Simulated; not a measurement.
# P2B2, r2SCAN: a self-consistent calculation at fixed positions

Program: an electronic-structure code (development build), plane waves with its own PAW datasets. The cell is strained, with displaced atoms. It was generated, and needn't be a real material.

## Input

Lengths are in Å, energies in eV and positions fractional. Keys for the starting density, mixing and convergence are left out.

```yaml
crystal:
  lattice:
    - [-4.45798, 2.303977, 2.308816]
    - [2.238438, 0.059336, 2.268377]
    - [2.264381, 2.341365, 0.033393]
  atoms:
    - { symbol: P, position: [0.111259, 0.33699, 0.385635] }
    - { symbol: P, position: [0.620984, 0.899584, 0.866474] }
    - { symbol: B, position: [0.997155, 0.99844, 0.971386] }
    - { symbol: B, position: [0.473693, 0.474494, 0.505319] }
kpoints:
  mp_grid: { grid: [4, 7, 6], shift: [0.0, 0.0, 0.5] }
magnetization:
  spin_polarized: false
scf:
  occupations: { method: gaussian, width: 0.0608 }
  lower_state_search: "off"
hamiltonian:
  pseudopotentials: { kind: paw }
  xc: r2scan
basis:
  ecutwfc: 500
```

## Result

- Free energy: -1832.8754 eV per cell, -458.2188 eV per atom (its zero depends on the PAW datasets)
- Energy extrapolated to zero smearing: -1832.8754 eV per cell
- Valence electrons: 16
- k-points at the start of the run: 84
- Spin: not polarised

Electrons near each atom are the smooth valence density's integral over a sphere (radii in Å: P 1.39, B 1.15). The spheres may overlap, only waves up to 11 Å⁻¹ are summed, and the values aren't ionic charges.

| Atom | Electrons |
|---|---|
| P 1 | 5.31 |
| P 2 | 5.12 |
| B 3 | 3.33 |
| B 4 | 3.26 |

Long-wave Fourier components of the smooth valence density, as its integral over the cell times exp(-iG·r), in electrons:

| h k l | d, Å | Re | Im |
|---|---|---|---|
| 1 0 0 | 5.272 | 0.14 | -0.18 |
| 0 0 1 | 2.773 | -0.14 | 0.40 |
| 1 -1 -1 | 2.734 | -0.22 | -0.05 |
| 0 1 0 | 2.710 | 0.41 | -0.54 |
| 0 1 1 | 2.671 | 2.32 | 3.05 |
| 2 0 0 | 2.636 | 2.63 | -2.15 |
| 1 0 -1 | 2.620 | 2.17 | 2.57 |
| 1 -1 0 | 2.581 | 2.25 | 2.39 |
| 1 0 1 | 2.316 | 0.02 | 0.20 |
| 1 1 0 | 2.269 | 0.07 | 0.15 |
| 2 -1 -1 | 2.240 | 0.10 | -0.11 |
| 1 1 1 | 2.139 | -0.07 | 0.09 |
| 2 0 -1 | 2.071 | -0.01 | -0.24 |
| 2 -1 0 | 2.058 | 0.16 | -0.13 |

This state isn't known to be the ground state.
